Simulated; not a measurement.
# F6CdPt, r2SCAN: a self-consistent calculation at fixed positions

Program: an electronic-structure code (development build), plane waves with its own PAW datasets. The cell is a known structure type with other elements put in, then strained and with its atoms displaced. It was generated, and needn't be a real material.

## Input

Lengths are in Å, energies in eV and positions fractional. Keys for the starting density, mixing and convergence are left out.

```yaml
crystal:
  lattice:
    - [5.002031, -0.030061, 0.055151]
    - [-2.527049, 4.36351, -0.010174]
    - [-2.457618, 1.483496, 4.843445]
  atoms:
    - { symbol: F, position: [0.264777, 0.079096, 0.766948] }
    - { symbol: F, position: [0.905774, 0.391059, 0.759794] }
    - { symbol: F, position: [0.593282, 0.751673, 0.732025] }
    - { symbol: F, position: [0.75182, 0.925087, 0.264405] }
    - { symbol: F, position: [0.090974, 0.591061, 0.236044] }
    - { symbol: F, position: [0.415076, 0.261398, 0.261107] }
    - { symbol: Cd, position: [0.511827, 0.486348, 0.512918] }
    - { symbol: Pt, position: [0.005709, 0.989638, 0.997666] }
kpoints:
  mp_grid: { grid: [4, 4, 4], shift: [0.0, 0.5, 0.0] }
magnetization:
  spin_polarized: false
scf:
  occupations: { method: fermi_dirac }
  lower_state_search: "off"
hamiltonian:
  pseudopotentials: { kind: paw }
  xc: r2scan
basis:
  ecutwfc: 500
```

## Result

- Free energy: -25659.2751 eV per cell, -3207.4094 eV per atom (its zero depends on the PAW datasets)
- Energy extrapolated to zero smearing: -25659.2749 eV per cell
- Valence electrons: 80
- k-points at the start of the run: 32
- Spin: not polarised

Electrons near each atom are the smooth valence density's integral over a sphere (radii in Å: F 0.96, Cd 1.40, Pt 1.40). The spheres may overlap, only waves up to 11 Å⁻¹ are summed, and the values aren't ionic charges.

| Atom | Electrons |
|---|---|
| F 1 | 6.74 |
| F 2 | 6.73 |
| F 3 | 6.71 |
| F 4 | 6.68 |
| F 5 | 6.71 |
| F 6 | 6.71 |
| Cd 7 | 19.28 |
| Pt 8 | 16.75 |

Long-wave Fourier components of the smooth valence density, as the integral over the cell of the density times exp(-iG·r), in electrons:

| h k l | d, Å | Re | Im |
|---|---|---|---|
| 0 0 1 | 4.864 | -2.52 | 1.48 |
| 1 0 0 | 4.162 | -3.22 | 1.14 |
| 1 -1 -1 | 4.159 | -4.53 | -0.96 |
| 0 1 0 | 4.158 | -2.02 | -1.18 |
| 1 -1 0 | 3.766 | 27.1 | -3.19 |
| 0 1 1 | 3.749 | 27.5 | 1.07 |
| 1 0 -1 | 3.676 | 29.8 | -1.45 |
| 1 0 1 | 2.817 | 23.2 | -3.87 |
| 0 1 -1 | 2.784 | 21.3 | 1.29 |
| 1 -1 -2 | 2.777 | 21.0 | -2.54 |
| 1 -2 -1 | 2.521 | 2.81 | -3.55 |
| 2 -1 -1 | 2.500 | 7.82 | -2.77 |
| 1 1 0 | 2.495 | 7.41 | 0.82 |
| 1 -1 1 | 2.442 | -3.66 | 0.58 |

This state isn't known to be the ground state.
